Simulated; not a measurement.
# Ni8B2Gd2, r2SCAN: a self-consistent calculation at fixed positions

Program: an electronic-structure code (development build), plane waves with its own PAW datasets. The cell is a known structure type with other elements put in, then strained and with its atoms displaced. It was generated, and needn't be a real material.

## Input

Lengths are in Å, energies in eV and positions fractional. Keys for the starting density, mixing and convergence are left out.

```yaml
crystal:
  lattice:
    - [2.380174, 4.041428, -0.036867]
    - [-2.124262, 3.893677, -0.11081]
    - [0.114128, -0.131598, 6.929379]
  atoms:
    - { symbol: Ni, position: [0.310213, 0.335557, 0.001082] }
    - { symbol: Ni, position: [0.677156, 0.691364, 0.997428] }
    - { symbol: B, position: [0.316535, 0.336494, 0.495191] }
    - { symbol: B, position: [0.659012, 0.686638, 0.493948] }
    - { symbol: Gd, position: [0.991983, 0.009329, 0.988869] }
    - { symbol: Ni, position: [0.497077, 0.527563, 0.292341] }
    - { symbol: Ni, position: [0.5132, 0.999851, 0.285126] }
    - { symbol: Ni, position: [0.004786, 0.503409, 0.279837] }
    - { symbol: Ni, position: [0.996214, 0.502673, 0.729285] }
    - { symbol: Ni, position: [0.488144, 0.009573, 0.70245] }
    - { symbol: Ni, position: [0.490024, 0.491149, 0.702938] }
    - { symbol: Gd, position: [0.018917, 0.997301, 0.495373] }
kpoints:
  mp_grid: { grid: [5, 5, 3], shift: [0.5, 0.0, 0.5] }
magnetization:
  spin_polarized: false
scf:
  occupations: { method: fermi_dirac }
  lower_state_search: standard
hamiltonian:
  pseudopotentials: { kind: paw }
  xc: r2scan
basis:
  ecutwfc: 500
```

## Result

- Free energy: -65752.4332 eV per cell, -5479.3694 eV per atom (its zero depends on the PAW datasets)
- Energy extrapolated to zero smearing: -65752.2235 eV per cell
- Valence electrons: 186
- k-points at the start of the run: 38
- Spin: not polarised

Electrons near each atom are the smooth valence density's integral over a sphere (radii in Å: Ni 1.38, B 1.15, Gd 1.40). The spheres may overlap, only waves up to 11 Å⁻¹ are summed, and the values aren't ionic charges.

| Atom | Electrons |
|---|---|
| Ni 1 | 18.30 |
| Ni 2 | 18.33 |
| B 3 | 3.56 |
| B 4 | 3.61 |
| Gd 5 | 16.27 |
| Ni 6 | 18.78 |
| Ni 7 | 18.97 |
| Ni 8 | 18.77 |
| Ni 9 | 18.68 |
| Ni 10 | 18.96 |
| Ni 11 | 18.71 |
| Gd 12 | 16.45 |

Long-wave Fourier components of the smooth valence density, as its integral over the cell times exp(-iG·r), in electrons:

| h k l | d, Å | Re | Im |
|---|---|---|---|
| 0 0 1 | 6.923 | 5.24 | 0.31 |
| 1 0 0 | 4.025 | -18.9 | -2.76 |
| 1 1 0 | 3.959 | -26.8 | 0.60 |
| 0 1 0 | 3.803 | -19.5 | 2.17 |
| 1 0 1 | 3.497 | 2.46 | 3.15 |
| 1 1 -1 | 3.496 | -11.3 | 1.24 |
| 1 0 -1 | 3.463 | -0.92 | 1.06 |
| 0 0 2 | 3.461 | -21.2 | 1.75 |
| 0 1 -1 | 3.403 | -9.91 | -0.16 |
| 1 1 1 | 3.380 | -14.0 | 2.20 |
| 0 1 1 | 3.267 | -2.22 | -0.20 |
| 1 1 -2 | 2.658 | 24.3 | -2.45 |
| 1 0 2 | 2.639 | 24.8 | 5.02 |
| 0 1 -2 | 2.624 | 32.3 | 0.16 |

This state isn't known to be the ground state.
